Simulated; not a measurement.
# Ir4B4Cu3, a composed functional: a self-consistent calculation at fixed positions

Program: an electronic-structure code (development build), plane waves with its own PAW datasets. The cell is a crystal's, with a point defect. It was generated, and needn't be a real material.

## Input

Lengths are in Å, energies in eV and positions fractional. Keys for the starting density, mixing and convergence are left out.

```yaml
crystal:
  lattice:
    - [0.064457, 4.300875, 3.132726]
    - [0.023096, -4.35256, 3.202307]
    - [5.088511, 0.049448, -3.100242]
  atoms:
    - { symbol: Ir, position: [0.648943, 0.571667, 0.221245] }
    - { symbol: Ir, position: [0.373695, 0.406363, 0.807785] }
    - { symbol: Ir, position: [0.176161, 0.581505, 0.195002] }
    - { symbol: Ir, position: [0.355741, 0.910759, 0.762829] }
    - { symbol: B, position: [0.711046, 0.302209, 0.96825] }
    - { symbol: B, position: [0.345305, 0.708775, 0.984992] }
    - { symbol: B, position: [0.521223, 0.641781, 0.535281] }
    - { symbol: B, position: [0.079756, 0.96074, 0.46897] }
    - { symbol: Cu, position: [0.867108, 0.50394, 0.743654] }
    - { symbol: Cu, position: [0.818527, 0.193643, 0.259383] }
    - { symbol: Cu, position: [0.863958, 0.078171, 0.734089] }
kpoints:
  mp_grid: { grid: [4, 4, 4], shift: [0.0, 0.0, 0.5] }
magnetization:
  spin_polarized: false
scf:
  occupations: { method: fermi_dirac, width: 0.023 }
  lower_state_search: "off"
hamiltonian:
  pseudopotentials: { kind: paw }
  xc: { exchange: r2scan, correlation: pbesol }
basis:
  ecutwfc: 500
```

## Result

- Free energy: -68378.6558 eV per cell, -6216.2414 eV per atom (its zero depends on the PAW datasets)
- Energy extrapolated to zero smearing: -68378.6537 eV per cell
- Valence electrons: 137
- k-points at the start of the run: 32
- Spin: not polarised

Electrons near each atom are the smooth valence density's integral over a sphere (radii in Å: Ir 1.40, B 1.15, Cu 1.40). The spheres may overlap, only waves up to 11 Å⁻¹ are summed, and the values aren't ionic charges.

| Atom | Electrons |
|---|---|
| Ir 1 | 16.93 |
| Ir 2 | 17.11 |
| Ir 3 | 16.52 |
| Ir 4 | 16.53 |
| B 5 | 3.82 |
| B 6 | 4.38 |
| B 7 | 2.92 |
| B 8 | 2.83 |
| Cu 9 | 18.84 |
| Cu 10 | 18.67 |
| Cu 11 | 18.94 |

Long-wave Fourier components of the smooth valence density, as its integral over the cell times exp(-iG·r), in electrons:

| h k l | d, Å | Re | Im |
|---|---|---|---|
| 0 0 1 | 5.131 | 10.1 | 17.8 |
| 0 1 0 | 4.633 | -20.2 | -8.99 |
| 1 0 0 | 4.596 | 7.69 | 18.6 |
| 0 1 -1 | 4.574 | -15.6 | -14.0 |
| 1 0 -1 | 4.497 | -15.0 | -7.43 |
| 1 -1 0 | 4.326 | -17.7 | 15.1 |
| 1 -1 1 | 3.323 | 7.03 | 2.97 |
| 1 -1 -1 | 3.292 | -11.6 | -2.23 |
| 1 1 -1 | 3.166 | -5.01 | 18.0 |
| 1 0 1 | 2.872 | -0.36 | -4.48 |
| 0 1 1 | 2.871 | -7.43 | 10.8 |
| 0 1 -2 | 2.828 | 1.04 | 8.32 |
| 1 0 -2 | 2.800 | -17.3 | -15.0 |
| 1 1 0 | 2.728 | 24.2 | -7.98 |

This state isn't known to be the ground state.
